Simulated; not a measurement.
# Pt5Na, a composed functional: a self-consistent calculation at fixed positions

Program: an electronic-structure code (development build), plane waves with its own PAW datasets. The cell is a known structure type with other elements put in, at an estimated volume, with no exact symmetry. It was generated, and needn't be a real material.

## Input

Lengths are in Å, energies in eV and positions fractional. Keys for the starting density, mixing and convergence are left out.

```yaml
crystal:
  lattice:
    - [5.14420203, -0.02782423, -0.0383539]
    - [-2.59619749, 4.43623346, 0.00307514]
    - [-0.03101283, -0.01503434, 4.2373291]
  atoms:
    - { symbol: Pt, position: [0.514209, 0.009581, 0.496229] }
    - { symbol: Pt, position: [0.491174, 0.509222, 0.531774] }
    - { symbol: Pt, position: [0.997129, 0.511979, 0.518649] }
    - { symbol: Pt, position: [0.326818, 0.669395, 0.99891] }
    - { symbol: Pt, position: [0.643879, 0.307162, 0.991242] }
    - { symbol: Na, position: [0.015901, 0.008441, 0.997193] }
kpoints:
  mp_grid: { grid: [4, 4, 4], shift: [0.5, 0.0, 0.0] }
magnetization:
  spin_polarized: false
scf:
  occupations: { method: fermi_dirac }
  lower_state_search: "off"
hamiltonian:
  pseudopotentials: { kind: paw }
  xc:
    exchange: { pbe: { weight: 1.0, kappa: 1.112, mu: 0.2562 } }
    correlation: pbe
basis:
  ecutwfc: 420
```

## Result

- Free energy: -64439.9919 eV per cell, -10739.9987 eV per atom (its zero depends on the PAW datasets)
- Energy extrapolated to zero smearing: -64439.9099 eV per cell
- Valence electrons: 99
- k-points at the start of the run: 32
- Spin: not polarised

Electrons near each atom are the smooth valence density's integral over a sphere (radii in Å: Pt 1.40, Na 1.40). The spheres may overlap, only waves up to 11 Å⁻¹ are summed, and the values aren't ionic charges.

| Atom | Electrons |
|---|---|
| Pt 1 | 17.52 |
| Pt 2 | 17.43 |
| Pt 3 | 17.43 |
| Pt 4 | 17.35 |
| Pt 5 | 17.35 |
| Na 6 | 8.42 |

Long-wave Fourier components of the smooth valence density, as its integral over the cell times exp(-iG·r), in electrons:

| h k l | d, Å | Re | Im |
|---|---|---|---|
| 1 -1 0 | 4.468 | -21.6 | 0.05 |
| 1 0 0 | 4.425 | -21.6 | -1.44 |
| 0 1 0 | 4.422 | -18.2 | -0.25 |
| 0 0 1 | 4.237 | -5.81 | 5.01 |
| 1 -1 -1 | 3.088 | 5.72 | -1.98 |
| 1 0 -1 | 3.086 | 5.80 | -1.44 |
| 0 1 -1 | 3.071 | 7.85 | 2.07 |
| 1 -1 1 | 3.060 | 6.39 | -0.15 |
| 0 1 1 | 3.048 | 8.37 | -5.66 |
| 1 0 1 | 3.036 | 5.20 | -3.29 |
| 2 -1 0 | 2.572 | 15.1 | -2.54 |
| 1 -2 0 | 2.570 | 15.1 | -1.33 |
| 1 1 0 | 2.546 | 14.7 | 3.89 |
| 2 -2 0 | 2.234 | 21.7 | 1.94 |

This state isn't known to be the ground state.
